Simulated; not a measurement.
# Ba2CaWO6, PBEsol with spin-orbit coupling: a self-consistent calculation at fixed positions

Program: an electronic-structure code (development build), plane waves with its own PAW datasets. The cell is strained, with displaced atoms. It was generated, and needn't be a real material.

## Input

Lengths are in Å, energies in eV and positions fractional. Keys for the starting density, mixing and convergence are left out.

```yaml
crystal:
  lattice:
    - [0.001115, 5.936936, 0.004003]
    - [5.92843, 0.001115, -0.003539]
    - [2.967276, 2.966193, -4.197232]
  atoms:
    - { symbol: Ba, position: [0.761521, 0.265064, 0.48292] }
    - { symbol: Ba, position: [0.244186, 0.738985, 0.50896] }
    - { symbol: Ca, position: [0.000634, 0.990731, 0.002155] }
    - { symbol: W, position: [0.499806, 0.519317, 0.980916] }
    - { symbol: O, position: [0.274147, 0.276635, 0.448548] }
    - { symbol: O, position: [0.724184, 0.729597, 0.558977] }
    - { symbol: O, position: [0.304371, 0.267922, 0.990959] }
    - { symbol: O, position: [0.245236, 0.729394, 0.016249] }
    - { symbol: O, position: [0.717951, 0.738932, 0.998678] }
    - { symbol: O, position: [0.730233, 0.282154, 0.011088] }
kpoints:
  mp_grid: { grid: [4, 4, 4], shift: [0.0, 0.5, 0.0] }
magnetization:
  noncollinear: true
  spin_orbit: true
scf:
  occupations: { method: gaussian, width: 0.0528 }
hamiltonian:
  pseudopotentials: { kind: paw_fr }
  xc: pbesol
basis:
  ecutwfc: 420
```

## Result

- Free energy: -27187.0651 eV per cell, -2718.7065 eV per atom (its zero depends on the PAW datasets)
- Energy extrapolated to zero smearing: -27187.0651 eV per cell
- Valence electrons: 80
- k-points at the start of the run: 32
- Spin: spinor wavefunctions, with every site's spin moment under 0.01 μB

Electrons near each atom are the smooth valence density's integral over a sphere (radii in Å: Ba 1.40, Ca 1.40, W 1.40, O 0.95). The spheres may overlap, only waves up to 11 Å⁻¹ are summed, and the values aren't ionic charges.

| Atom | Electrons |
|---|---|
| Ba 1 | 7.35 |
| Ba 2 | 7.35 |
| Ca 3 | 8.82 |
| W 4 | 13.88 |
| O 5 | 5.69 |
| O 6 | 5.82 |
| O 7 | 5.75 |
| O 8 | 5.72 |
| O 9 | 5.72 |
| O 10 | 5.68 |

Long-wave Fourier components of the smooth valence density, as the integral over the cell of the density times exp(-iG·r), in electrons:

| h k l | d, Å | Re | Im |
|---|---|---|---|
| 1 0 0 | 4.850 | -7.17 | 0.08 |
| 0 1 1 | 4.845 | -7.21 | 0.73 |
| 1 0 1 | 4.844 | -7.72 | -1.08 |
| 0 1 0 | 4.840 | -8.07 | 1.72 |
| 0 0 1 | 4.197 | 16.8 | 0.43 |
| 1 1 1 | 4.196 | 16.8 | 0.06 |
| 1 -1 0 | 4.194 | 16.2 | -0.64 |
| 1 -1 -1 | 2.970 | 11.0 | -3.36 |
| 2 0 1 | 2.969 | 11.6 | 0.79 |
| 1 1 0 | 2.968 | 11.2 | 0.52 |
| 1 1 2 | 2.967 | 11.3 | 0.69 |
| 1 -1 1 | 2.964 | 10.7 | 1.01 |
| 0 2 1 | 2.964 | 10.9 | 0.61 |
| 1 0 -1 | 2.533 | -0.20 | 1.12 |

This state isn't known to be the ground state.
